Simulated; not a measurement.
# N2Th2Bi, PBE: a self-consistent calculation at fixed positions

Program: an electronic-structure code (development build), plane waves with its own PAW datasets. The cell is disordered. It was generated, and needn't be a real material.

## Input

Lengths are in Å, energies in eV and positions fractional. Keys for the starting density, mixing and convergence are left out.

```yaml
crystal:
  lattice:
    - [5.65293, 0.426369, 0.495792]
    - [-0.726462, 3.700336, 0.105109]
    - [-0.980374, -1.191139, 5.255627]
  atoms:
    - { symbol: "N", position: [0.629555, 0.471994, 0.627657] }
    - { symbol: "N", position: [0.213309, 0.817233, 0.270963] }
    - { symbol: Th, position: [0.102777, 0.660272, 0.706032] }
    - { symbol: Th, position: [0.777093, 0.967325, 0.248968] }
    - { symbol: Bi, position: [0.351489, 0.312843, 0.104812] }
kpoints:
  mp_grid: { grid: [3, 5, 4], shift: [0.5, 0.0, 0.5] }
magnetization:
  spin_polarized: false
scf:
  occupations: { method: fermi_dirac }
  lower_state_search: "off"
hamiltonian:
  pseudopotentials: { kind: paw }
  xc: pbe
basis:
  ecutwfc: 420
```

## Result

- Free energy: -39629.3128 eV per cell, -7925.8626 eV per atom (its zero depends on the PAW datasets)
- Energy extrapolated to zero smearing: -39629.2389 eV per cell
- Valence electrons: 49
- k-points at the start of the run: 30
- Spin: not polarised

Electrons near each atom are the smooth valence density's integral over a sphere (radii in Å: N 1.02, Th 1.40, Bi 1.40). The spheres may overlap, only waves up to 11 Å⁻¹ are summed, and the values aren't ionic charges.

| Atom | Electrons |
|---|---|
| N 1 | 4.41 |
| N 2 | 4.71 |
| Th 3 | 8.57 |
| Th 4 | 8.57 |
| Bi 5 | 13.13 |

Long-wave Fourier components of the smooth valence density, as the integral over the cell of the density times exp(-iG·r), in electrons:

| h k l | d, Å | Re | Im |
|---|---|---|---|
| 1 0 0 | 5.604 | -1.28 | -7.58 |
| 0 0 1 | 5.367 | 3.47 | -8.71 |
| 1 0 -1 | 4.157 | -3.10 | -11.8 |
| 0 1 0 | 3.695 | -3.54 | -0.32 |
| 1 0 1 | 3.646 | -6.03 | -2.85 |
| 0 1 -1 | 3.313 | 4.16 | 1.42 |
| 1 -1 0 | 3.295 | 4.96 | -4.86 |
| 1 1 0 | 2.910 | 2.20 | 11.0 |
| 1 -1 1 | 2.903 | 9.09 | -3.91 |
| 0 1 1 | 2.831 | -2.56 | -13.0 |
| 1 1 -1 | 2.803 | -10.0 | 4.18 |
| 2 0 0 | 2.802 | -7.27 | 0.14 |
| 1 -1 -1 | 2.722 | 2.71 | 5.37 |
| 0 0 2 | 2.684 | -6.80 | -10.5 |

This state isn't known to be the ground state.
